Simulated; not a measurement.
# K2Al2Si2O8, r2SCAN: a self-consistent calculation at fixed positions

Program: an electronic-structure code (development build), plane waves with its own PAW datasets. The cell is strained, with displaced atoms. It was generated, and needn't be a real material.

## Input

Lengths are in Å, energies in eV and positions fractional. Keys for the starting density, mixing and convergence are left out.

```yaml
crystal:
  lattice:
    - [5.174098, 0.024739, 0.001666]
    - [-2.565625, 4.527036, -0.032966]
    - [0.002806, -0.062497, 8.753606]
  atoms:
    - { symbol: K, position: [0.012921, 0.014291, 0.256009] }
    - { symbol: K, position: [0.984783, 0.012841, 0.739533] }
    - { symbol: Al, position: [0.354904, 0.684188, 0.02985] }
    - { symbol: Al, position: [0.661604, 0.336626, 0.553234] }
    - { symbol: Si, position: [0.320806, 0.66473, 0.419506] }
    - { symbol: Si, position: [0.66279, 0.324336, 0.925399] }
    - { symbol: O, position: [0.38993, 0.972062, 0.489253] }
    - { symbol: O, position: [0.433521, 0.420709, 0.9966] }
    - { symbol: O, position: [0.007226, 0.379832, 0.485286] }
    - { symbol: O, position: [0.626432, 0.038467, 0.976094] }
    - { symbol: O, position: [0.579548, 0.623841, 0.47547] }
    - { symbol: O, position: [0.984828, 0.588296, 0.981055] }
    - { symbol: O, position: [0.329367, 0.665977, 0.243445] }
    - { symbol: O, position: [0.677069, 0.33601, 0.751982] }
kpoints:
  mp_grid: { grid: [4, 4, 2], shift: [0.5, 0.5, 0.5] }
magnetization:
  spin_polarized: false
scf:
  occupations: { method: fermi_dirac }
  lower_state_search: "off"
hamiltonian:
  pseudopotentials: { kind: paw }
  xc: r2scan
basis:
  ecutwfc: 500
```

## Result

- Free energy: -10012.0263 eV per cell, -715.1447 eV per atom (its zero depends on the PAW datasets)
- Energy extrapolated to zero smearing: -10012.0263 eV per cell
- Valence electrons: 80
- k-points at the start of the run: 16
- Spin: not polarised

Electrons near each atom are the smooth valence density's integral over a sphere (radii in Å: K 1.40, Al 1.40, Si 1.40, O 0.95). The spheres may overlap, only waves up to 11 Å⁻¹ are summed, and the values aren't ionic charges.

| Atom | Electrons |
|---|---|
| K 1 | 7.82 |
| K 2 | 7.82 |
| Al 3 | 4.48 |
| Al 4 | 3.86 |
| Si 5 | 8.19 |
| Si 6 | 8.63 |
| O 7 | 5.96 |
| O 8 | 6.00 |
| O 9 | 5.88 |
| O 10 | 6.06 |
| O 11 | 5.96 |
| O 12 | 5.93 |
| O 13 | 5.96 |
| O 14 | 6.03 |

Long-wave Fourier components of the smooth valence density, as the integral over the cell of the density times exp(-iG·r), in electrons:

| h k l | d, Å | Re | Im |
|---|---|---|---|
| 0 0 1 | 8.753 | -0.41 | 0.00 |
| 0 1 0 | 4.539 | -2.04 | -1.06 |
| 1 0 0 | 4.514 | -1.94 | 1.25 |
| 1 -1 0 | 4.477 | -2.75 | 3.13 |
| 0 0 2 | 4.377 | 12.1 | 7.83 |
| 0 1 -1 | 4.053 | -13.5 | -3.39 |
| 1 0 -1 | 4.022 | 11.9 | 3.52 |
| 0 1 1 | 4.006 | 8.70 | -2.07 |
| 1 0 1 | 4.001 | -13.6 | 4.61 |
| 1 -1 1 | 3.998 | 9.14 | -5.72 |
| 1 -1 -1 | 3.973 | -11.0 | -2.79 |
| 0 1 -2 | 3.173 | -11.9 | 2.30 |
| 1 0 -2 | 3.152 | -11.4 | 2.15 |
| 1 -1 2 | 3.142 | -12.4 | -1.97 |

This state isn't known to be the ground state.
